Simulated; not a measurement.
# Sm3In, a composed functional: a self-consistent calculation at fixed positions

Program: an electronic-structure code (development build), plane waves with its own PAW datasets. The cell matches entry 1539139 of the Crystallography Open Database, at 1.031 times its volume per atom.

## Input

Lengths are in Å, energies in eV and positions fractional. Keys for the starting density, mixing and convergence are left out.

```yaml
crystal:
  lattice:
    - [4.95050348, 0.0, 0.0]
    - [0.0, 4.95050348, 0.0]
    - [0.0, 0.0, 4.95050348]
  atoms:
    - { symbol: Sm, position: [0.0, 0.5, 0.5] }
    - { symbol: Sm, position: [0.5, 0.0, 0.5] }
    - { symbol: Sm, position: [0.5, 0.5, 0.0] }
    - { symbol: In, position: [0.0, 0.0, 0.0] }
kpoints:
  mp_grid: { grid: [4, 4, 4], shift: [0.0, 0.0, 0.0] }
magnetization:
  spin_polarized: false
scf:
  occupations: { method: fermi_dirac, width: 0.0236 }
  lower_state_search: "off"
hamiltonian:
  pseudopotentials: { kind: paw }
  xc: { exchange: { rpbe: 0.7, pbe: 0.3 }, correlation: lyp }
basis:
  ecutwfc: 420
```

## Result

- Free energy: -30321.2439 eV per cell, -7580.3110 eV per atom (its zero depends on the PAW datasets)
- Energy extrapolated to zero smearing: -30321.2108 eV per cell
- Valence electrons: 61
- k-points at the start of the run: 10
- Spin: not polarised

Electrons near each atom are the smooth valence density's integral over a sphere (radii in Å: Sm 1.40, In 1.40). The spheres may overlap, only waves up to 11 Å⁻¹ are summed, and the values aren't ionic charges.

| Atom | Electrons |
|---|---|
| Sm 1 | 13.77 |
| Sm 2 | 13.77 |
| Sm 3 | 13.77 |
| In 4 | 11.54 |

Long-wave Fourier components of the smooth valence density, as its integral over the cell times exp(-iG·r), in electrons:

| h k l | d, Å | Re | Im |
|---|---|---|---|
| 0 0 1 | 4.950 | -1.87 | 0.00 |
| 0 1 0 | 4.950 | -1.87 | 0.00 |
| 1 0 0 | 4.950 | -1.87 | 0.00 |
| 0 1 1 | 3.501 | -1.22 | 0.00 |
| 0 1 -1 | 3.501 | -1.22 | 0.00 |
| 1 0 1 | 3.501 | -1.22 | 0.00 |
| 1 0 -1 | 3.501 | -1.22 | 0.00 |
| 1 1 0 | 3.501 | -1.22 | 0.00 |
| 1 -1 0 | 3.501 | -1.22 | 0.00 |
| 1 1 1 | 2.858 | 31.9 | 0.00 |
| 1 1 -1 | 2.858 | 31.9 | 0.00 |
| 1 -1 1 | 2.858 | 31.9 | 0.00 |
| 1 -1 -1 | 2.858 | 31.9 | 0.00 |
| 0 0 2 | 2.475 | 27.4 | 0.00 |

A later search on this cell and these settings reached a state 57 meV per atom lower, so the state above isn't the ground state.
